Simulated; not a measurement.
# Al4O8H4, a composed functional: a self-consistent calculation at fixed positions

Program: an electronic-structure code (development build), plane waves with its own PAW datasets. The cell is strained, with displaced atoms. It was generated, and needn't be a real material.

## Input

Lengths are in Å, energies in eV and positions fractional. Keys for the starting density, mixing and convergence are left out.

```yaml
crystal:
  lattice:
    - [4.316741, -0.119542, 0.132531]
    - [-0.256032, 9.16459, -0.048875]
    - [0.085686, -0.014754, 2.817305]
  atoms:
    - { symbol: Al, position: [0.046721, 0.854036, 0.734951] }
    - { symbol: Al, position: [0.952263, 0.141117, 0.244173] }
    - { symbol: Al, position: [0.552263, 0.644368, 0.247817] }
    - { symbol: Al, position: [0.458236, 0.355949, 0.748565] }
    - { symbol: O, position: [0.710286, 0.200897, 0.746892] }
    - { symbol: O, position: [0.285237, 0.801599, 0.238569] }
    - { symbol: O, position: [0.213253, 0.297571, 0.248372] }
    - { symbol: O, position: [0.78445, 0.699014, 0.770637] }
    - { symbol: O, position: [0.195455, 0.052722, 0.753519] }
    - { symbol: O, position: [0.799067, 0.943471, 0.256403] }
    - { symbol: O, position: [0.695642, 0.444353, 0.250302] }
    - { symbol: O, position: [0.304993, 0.554516, 0.753876] }
    - { symbol: H, position: [0.416402, 0.087922, 0.754491] }
    - { symbol: H, position: [0.595559, 0.911954, 0.254514] }
    - { symbol: H, position: [0.914168, 0.40962, 0.247923] }
    - { symbol: H, position: [0.08861, 0.587938, 0.743193] }
kpoints:
  mp_grid: { grid: [4, 2, 6], shift: [0.5, 0.0, 0.0] }
magnetization:
  spin_polarized: false
scf:
  occupations: { method: fermi_dirac, width: 0.0958 }
  lower_state_search: "off"
hamiltonian:
  pseudopotentials: { kind: paw }
  xc: { exchange: slater, correlation: lyp }
basis:
  ecutwfc: 420
```

## Result

- Free energy: -6465.8451 eV per cell, -404.1153 eV per atom (its zero depends on the PAW datasets)
- Energy extrapolated to zero smearing: -6465.8451 eV per cell
- Valence electrons: 64
- k-points at the start of the run: 24
- Spin: not polarised

Electrons near each atom are the smooth valence density's integral over a sphere (radii in Å: Al 1.40, O 0.95, H 0.66). The spheres may overlap, only waves up to 11 Å⁻¹ are summed, and the values aren't ionic charges.

| Atom | Electrons |
|---|---|
| Al 1 | 4.45 |
| Al 2 | 4.35 |
| Al 3 | 4.43 |
| Al 4 | 4.38 |
| O 5 | 5.86 |
| O 6 | 5.86 |
| O 7 | 5.90 |
| O 8 | 5.94 |
| O 9 | 5.98 |
| O 10 | 6.04 |
| O 11 | 5.97 |
| O 12 | 5.96 |
| H 13 | 1.01 |
| H 14 | 1.23 |
| H 15 | 0.94 |
| H 16 | 0.96 |

Long-wave Fourier components of the smooth valence density, as its integral over the cell times exp(-iG·r), in electrons:

| h k l | d, Å | Re | Im |
|---|---|---|---|
| 0 1 0 | 9.154 | 0.13 | 0.06 |
| 0 2 0 | 4.577 | -1.11 | 0.21 |
| 1 0 0 | 4.306 | -0.29 | 0.13 |
| 1 -1 0 | 3.982 | 5.62 | -0.25 |
| 1 1 0 | 3.816 | 5.32 | -0.07 |
| 1 -2 0 | 3.226 | 0.74 | -0.09 |
| 1 2 0 | 3.053 | -0.89 | -0.06 |
| 0 3 0 | 3.051 | 0.01 | 0.50 |
| 0 0 1 | 2.813 | 0.83 | -0.04 |
| 0 1 -1 | 2.695 | -0.23 | 0.89 |
| 0 1 1 | 2.683 | -0.31 | 0.61 |
| 1 -3 0 | 2.557 | 4.94 | 0.28 |
| 1 3 0 | 2.427 | 5.11 | 0.08 |
| 1 0 1 | 2.423 | 0.49 | -0.28 |

This state isn't known to be the ground state.
